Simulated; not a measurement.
# Ru2I2PdHg, r2SCAN: a self-consistent calculation at fixed positions

Program: an electronic-structure code (development build), plane waves with its own PAW datasets. The cell is a stack of two films. It was generated, and needn't be a real material.

## Input

Lengths are in Å, energies in eV and positions fractional. Keys for the starting density, mixing and convergence are left out.

```yaml
crystal:
  lattice:
    - [3.707827, -0.07866, 0.080468]
    - [-0.111242, 4.834147, -0.090789]
    - [0.191859, -0.153065, 8.833011]
  atoms:
    - { symbol: Ru, position: [0.628795, 0.383102, 0.194106], spin: 2.0 }
    - { symbol: Ru, position: [0.602273, 0.933209, 0.525273], spin: -2.0 }
    - { symbol: I, position: [0.194785, 0.912819, 0.194219] }
    - { symbol: I, position: [0.066976, 0.436765, 0.481953] }
    - { symbol: Pd, position: [0.732855, 0.919761, 0.876649], spin: 1.0 }
    - { symbol: Hg, position: [0.170526, 0.425187, 0.882936] }
kpoints:
  mp_grid: { grid: [5, 4, 2], shift: [0.0, 0.0, 0.0] }
magnetization:
  spin_polarized: true
scf:
  occupations: { method: fermi_dirac }
hamiltonian:
  pseudopotentials: { kind: paw }
  xc: r2scan
basis:
  ecutwfc: 500
```

## Result

- Free energy: -47645.0114 eV per cell, -7940.8352 eV per atom (its zero depends on the PAW datasets)
- Energy extrapolated to zero smearing: -47644.9643 eV per cell
- Valence electrons: 104
- k-points at the start of the run: 22
- Spin: collinear
- Total spin moment of the cell: about -0.1 μB

Electrons near each atom are the smooth valence density's integral over a sphere (radii in Å: Ru 1.40, I 1.40, Pd 1.40, Hg 1.40). The spheres may overlap, only waves up to 11 Å⁻¹ are summed, and the values aren't ionic charges. The spin moments are the program's own, from other spheres that don't overlap.

| Atom | Electrons | Spin moment, μB |
|---|---|---|
| Ru 1 | 14.62 | 2.26 |
| Ru 2 | 14.53 | -2.44 |
| I 3 | 15.11 | 0.03 |
| I 4 | 15.09 | 0.03 |
| Pd 5 | 16.99 | -0.09 |
| Hg 6 | 18.49 | 0.01 |

Long-wave Fourier components of the smooth valence density, as its integral over the cell times exp(-iG·r), in electrons:

| h k l | d, Å | Re | Im |
|---|---|---|---|
| 0 0 1 | 8.823 | 6.24 | -3.73 |
| 0 1 0 | 4.829 | -0.13 | -1.74 |
| 0 0 2 | 4.411 | 6.87 | 13.0 |
| 0 1 -1 | 4.299 | 2.98 | -1.62 |
| 0 1 1 | 4.175 | -2.82 | 0.03 |
| 1 0 0 | 3.703 | 3.45 | -0.33 |
| 1 0 1 | 3.467 | -4.04 | 1.73 |
| 1 0 -1 | 3.364 | 5.91 | -6.94 |
| 0 1 -2 | 3.315 | -4.43 | 7.70 |
| 0 1 2 | 3.202 | -1.51 | -6.61 |
| 1 -1 0 | 3.001 | -9.17 | 19.5 |
| 0 0 3 | 2.941 | -49.7 | 28.9 |
| 1 0 2 | 2.897 | 4.95 | 13.4 |
| 1 -1 1 | 2.891 | -20.3 | -0.66 |

This state isn't known to be the ground state.
